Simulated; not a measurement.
# Be16O16, PBE +U: a self-consistent calculation at fixed positions

Program: an electronic-structure code (development build), plane waves with its own PAW datasets. The cell is a crystal's, with a point defect. It was generated, and needn't be a real material.

## Input

Lengths are in Å, energies in eV and positions fractional. Keys for the starting density, mixing and convergence are left out.

```yaml
crystal:
  lattice:
    - [5.4414445, 0.0, 0.0]
    - [-2.72072225, 4.71242917, 0.0]
    - [0.0, 0.0, 8.78793287]
  atoms:
    - { symbol: Be, position: [0.166666667, 0.833333333, 0.0] }
    - { symbol: Be, position: [0.166666667, 0.833333333, 0.5] }
    - { symbol: Be, position: [0.1849688, 0.3424844, 0.003321837] }
    - { symbol: Be, position: [0.166666667, 0.333333333, 0.5] }
    - { symbol: Be, position: [0.6575156, 0.8150312, 0.003321837] }
    - { symbol: Be, position: [0.666666667, 0.833333333, 0.5] }
    - { symbol: Be, position: [0.6575156, 0.3424844, 0.003321837] }
    - { symbol: Be, position: [0.666666667, 0.333333333, 0.5] }
    - { symbol: Be, position: [0.333333333, 0.666666667, 0.25] }
    - { symbol: Be, position: [0.333333333, 0.666666667, 0.75] }
    - { symbol: Be, position: [0.333333333, 0.166666667, 0.25] }
    - { symbol: Be, position: [0.333333333, 0.166666667, 0.75] }
    - { symbol: Be, position: [0.833333333, 0.666666667, 0.25] }
    - { symbol: Be, position: [0.833333333, 0.666666667, 0.75] }
    - { symbol: Be, position: [0.833333333, 0.166666667, 0.25] }
    - { symbol: Be, position: [0.833333333, 0.166666667, 0.73963876] }
    - { symbol: O, position: [0.166666667, 0.833333333, 0.1895] }
    - { symbol: O, position: [0.166666667, 0.833333333, 0.6895] }
    - { symbol: O, position: [0.166666667, 0.333333333, 0.1895] }
    - { symbol: O, position: [0.166666667, 0.333333333, 0.6895] }
    - { symbol: O, position: [0.666666667, 0.833333333, 0.1895] }
    - { symbol: O, position: [0.666666667, 0.833333333, 0.6895] }
    - { symbol: O, position: [0.666666667, 0.333333333, 0.1895] }
    - { symbol: O, position: [0.666666667, 0.333333333, 0.6895] }
    - { symbol: O, position: [0.333333333, 0.666666667, 0.4395] }
    - { symbol: O, position: [0.333333333, 0.666666667, 0.9395] }
    - { symbol: O, position: [0.333333333, 0.166666667, 0.4395] }
    - { symbol: O, position: [0.333333333, 0.166666667, 0.9395] }
    - { symbol: O, position: [0.833333333, 0.666666667, 0.4395] }
    - { symbol: O, position: [0.833333333, 0.666666667, 0.9395] }
    - { symbol: O, position: [0.833333333, 0.166666667, 0.4395] }
    - { symbol: O, position: [0.833333333, 0.166666667, 0.9395], spin: 1.0 }
kpoints:
  mp_grid: { grid: [4, 4, 2], shift: [0.0, 0.0, 0.5] }
magnetization:
  spin_polarized: true
scf:
  occupations: { method: fermi_dirac }
hamiltonian:
  pseudopotentials: { kind: paw }
  xc: pbe
  hubbard:
    projectors: all-electron-ortho-atomic
    sites: [{ species: O, l: p, u_eff: 6.35 }]
basis:
  ecutwfc: 420
total_charge: 1
```

## Result

- Free energy: -10595.0854 eV per cell, -331.0964 eV per atom (its zero depends on the PAW datasets)
- Energy extrapolated to zero smearing: -10595.0822 eV per cell
- Valence electrons: 127
- k-points at the start of the run: 5
- Spin: collinear
- Total spin moment of the cell: about 1.0 μB

Electrons near each atom are the smooth valence density's integral over a sphere (radii in Å: Be 1.31, O 0.95). The spheres may overlap, only waves up to 11 Å⁻¹ are summed, and the values aren't ionic charges. The spin moments are the program's own, from other spheres that don't overlap.

| Atom | Electrons | Spin moment, μB |
|---|---|---|
| Be 1 | 4.20 | 0.00 |
| Be 2 | 4.21 | 0.00 |
| Be 3 | 4.23 | 0.00 |
| Be 4 | 4.21 | 0.00 |
| Be 5 | 4.23 | 0.00 |
| Be 6 | 4.21 | 0.00 |
| Be 7 | 4.23 | 0.00 |
| Be 8 | 4.21 | 0.00 |
| Be 9 | 4.20 | 0.00 |
| Be 10 | 4.21 | 0.00 |
| Be 11 | 4.20 | 0.00 |
| Be 12 | 4.21 | 0.00 |
| Be 13 | 4.20 | 0.00 |
| Be 14 | 4.21 | 0.00 |
| Be 15 | 4.20 | 0.00 |
| Be 16 | 4.12 | 0.01 |
| O 17 | 5.98 | 0.00 |
| O 18 | 5.97 | 0.00 |
| O 19 | 5.97 | 0.02 |
| O 20 | 5.97 | 0.03 |
| O 21 | 5.97 | 0.02 |
| O 22 | 5.97 | 0.03 |
| O 23 | 5.97 | 0.02 |
| O 24 | 5.97 | 0.03 |
| O 25 | 5.97 | 0.01 |
| O 26 | 5.99 | 0.00 |
| O 27 | 5.97 | 0.01 |
| O 28 | 5.99 | 0.00 |
| O 29 | 5.97 | 0.01 |
| O 30 | 5.99 | 0.00 |
| O 31 | 5.97 | 0.00 |
| O 32 | 5.63 | 0.61 |

Long-wave Fourier components of the smooth valence density, as its integral over the cell times exp(-iG·r), in electrons:

| h k l | d, Å | Re | Im |
|---|---|---|---|
| 0 0 1 | 8.788 | -0.33 | -0.20 |
| 0 1 0 | 4.712 | -0.32 | 0.42 |
| 1 0 0 | 4.712 | -0.32 | -0.42 |
| 1 -1 0 | 4.712 | 0.32 | -0.42 |
| 0 0 2 | 4.394 | -0.11 | -0.37 |
| 0 1 1 | 4.153 | -0.46 | 0.33 |
| 0 1 -1 | 4.153 | -0.23 | 0.43 |
| 1 0 1 | 4.153 | -0.23 | -0.43 |
| 1 0 -1 | 4.153 | -0.46 | -0.33 |
| 1 -1 1 | 4.153 | 0.46 | -0.33 |
| 1 -1 -1 | 4.153 | 0.23 | -0.43 |
| 0 1 2 | 3.214 | -0.42 | 0.04 |
| 0 1 -2 | 3.214 | -0.01 | 0.32 |
| 1 0 2 | 3.214 | -0.01 | -0.32 |

This state isn't known to be the ground state.
